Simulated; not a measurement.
# CuPdSe2, PBE with spin-orbit coupling: a self-consistent calculation at fixed positions

Program: an electronic-structure code (development build), plane waves with its own PAW datasets. The cell is a known structure type with other elements put in, then strained and with its atoms displaced. It was generated, and needn't be a real material.

## Input

Lengths are in Å, energies in eV and positions fractional. Keys for the starting density, mixing and convergence are left out.

```yaml
crystal:
  lattice:
    - [1.787069, 3.095414, 0.030616]
    - [-1.75067, 3.074399, -0.011063]
    - [0.06234, -2.036434, 6.278342]
  atoms:
    - { symbol: Cu, position: [0.120567, 0.169436, 0.438969], spin: 1, spin_axis: [0.00944, -0.30852, 0.95117] }
    - { symbol: Pd, position: [0.005975, 0.004764, 0.988514], spin: 1, spin_axis: [0.00944, -0.30852, 0.95117] }
    - { symbol: Se, position: [0.290061, 0.257498, 0.799562] }
    - { symbol: Se, position: [0.71979, 0.77517, 0.224524] }
kpoints:
  mp_grid: { grid: [6, 6, 3], shift: [0.0, 0.0, 0.5] }
magnetization:
  noncollinear: true
  spin_orbit: true
scf:
  occupations: { method: fermi_dirac, width: 0.1192 }
hamiltonian:
  pseudopotentials: { kind: paw_fr }
  xc: pbe
basis:
  ecutwfc: 420
```

## Result

- Free energy: -24538.8561 eV per cell, -6134.7140 eV per atom (its zero depends on the PAW datasets)
- Energy extrapolated to zero smearing: -24538.8050 eV per cell
- Valence electrons: 69
- k-points at the start of the run: 108
- Spin: spinor wavefunctions, with every site's spin moment under 0.01 μB

Electrons near each atom are the smooth valence density's integral over a sphere (radii in Å: Cu 1.40, Pd 1.40, Se 1.40). The spheres may overlap, only waves up to 11 Å⁻¹ are summed, and the values aren't ionic charges.

| Atom | Electrons |
|---|---|
| Cu 1 | 18.68 |
| Pd 2 | 17.74 |
| Se 3 | 15.41 |
| Se 4 | 15.30 |

Long-wave Fourier components of the smooth valence density, as its integral over the cell times exp(-iG·r), in electrons:

| h k l | d, Å | Re | Im |
|---|---|---|---|
| 0 0 1 | 6.284 | 6.34 | -5.96 |
| 0 0 2 | 3.142 | 2.92 | 15.0 |
| 1 0 0 | 3.055 | 17.6 | -10.4 |
| 1 1 -1 | 3.041 | 18.8 | 10.2 |
| 0 1 0 | 3.006 | 19.9 | -13.2 |
| 1 1 0 | 2.937 | -13.1 | -11.9 |
| 0 1 -1 | 2.919 | -10.9 | 13.6 |
| 1 0 -1 | 2.911 | -16.0 | 10.8 |
| 1 0 1 | 2.609 | 15.2 | 3.47 |
| 1 1 -2 | 2.574 | 17.0 | -8.90 |
| 0 1 1 | 2.542 | 18.3 | 5.51 |
| 1 1 1 | 2.395 | 0.64 | 14.3 |
| 0 1 -2 | 2.393 | -3.34 | -14.6 |
| 1 0 -2 | 2.360 | 5.16 | -15.0 |

This state isn't known to be the ground state.
